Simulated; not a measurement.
# Pb3Pr, r2SCAN: a self-consistent calculation at fixed positions

Program: an electronic-structure code (development build), plane waves with its own PAW datasets. The cell is a known structure type with other elements put in, then strained and with its atoms displaced. It was generated, and needn't be a real material.

## Input

Lengths are in Å, energies in eV and positions fractional. Keys for the starting density, mixing and convergence are left out.

```yaml
crystal:
  lattice:
    - [4.878243, 0.026143, 0.007649]
    - [0.026143, 4.855498, 0.025785]
    - [0.007649, 0.025785, 4.79897]
  atoms:
    - { symbol: Pb, position: [0.983956, 0.578784, 0.546072] }
    - { symbol: Pb, position: [0.519496, 0.953381, 0.46545] }
    - { symbol: Pb, position: [0.381814, 0.501323, 0.981112] }
    - { symbol: Pr, position: [0.881029, 0.018166, 0.981395] }
kpoints:
  mp_grid: { grid: [4, 4, 4], shift: [0.0, 0.5, 0.0] }
magnetization:
  spin_polarized: false
scf:
  occupations: { method: fermi_dirac, width: 0.0142 }
  lower_state_search: "off"
hamiltonian:
  pseudopotentials: { kind: paw }
  xc: r2scan
basis:
  ecutwfc: 500
```

## Result

- Free energy: -42710.4482 eV per cell, -10677.6120 eV per atom (its zero depends on the PAW datasets)
- Energy extrapolated to zero smearing: -42710.4440 eV per cell
- Valence electrons: 55
- k-points at the start of the run: 32
- Spin: not polarised

Electrons near each atom are the smooth valence density's integral over a sphere (radii in Å: Pb 1.40, Pr 1.40). The spheres may overlap, only waves up to 11 Å⁻¹ are summed, and the values aren't ionic charges.

| Atom | Electrons |
|---|---|
| Pb 1 | 12.20 |
| Pb 2 | 12.19 |
| Pb 3 | 12.12 |
| Pr 4 | 10.50 |

Long-wave Fourier components of the smooth valence density, as the integral over the cell of the density times exp(-iG·r), in electrons:

| h k l | d, Å | Re | Im |
|---|---|---|---|
| 1 0 0 | 4.878 | -1.28 | 1.34 |
| 0 1 0 | 4.855 | -0.91 | 7.26 |
| 0 0 1 | 4.799 | -1.15 | 3.07 |
| 1 1 0 | 3.460 | -4.76 | 11.6 |
| 0 1 1 | 3.431 | -3.30 | -11.0 |
| 1 0 1 | 3.426 | -1.28 | 0.98 |
| 1 -1 0 | 3.423 | -4.40 | 9.44 |
| 1 0 -1 | 3.416 | -1.52 | -7.15 |
| 0 1 -1 | 3.395 | -2.19 | -2.76 |
| 1 1 1 | 2.820 | 20.2 | 7.00 |
| 1 -1 -1 | 2.794 | 19.2 | 8.72 |
| 1 1 -1 | 2.793 | 23.8 | 5.44 |
| 1 -1 1 | 2.780 | 20.5 | 10.1 |
| 2 0 0 | 2.439 | 12.1 | 9.42 |

This state isn't known to be the ground state. Spin polarisation was switched off, and a magnetic state may lie much lower.
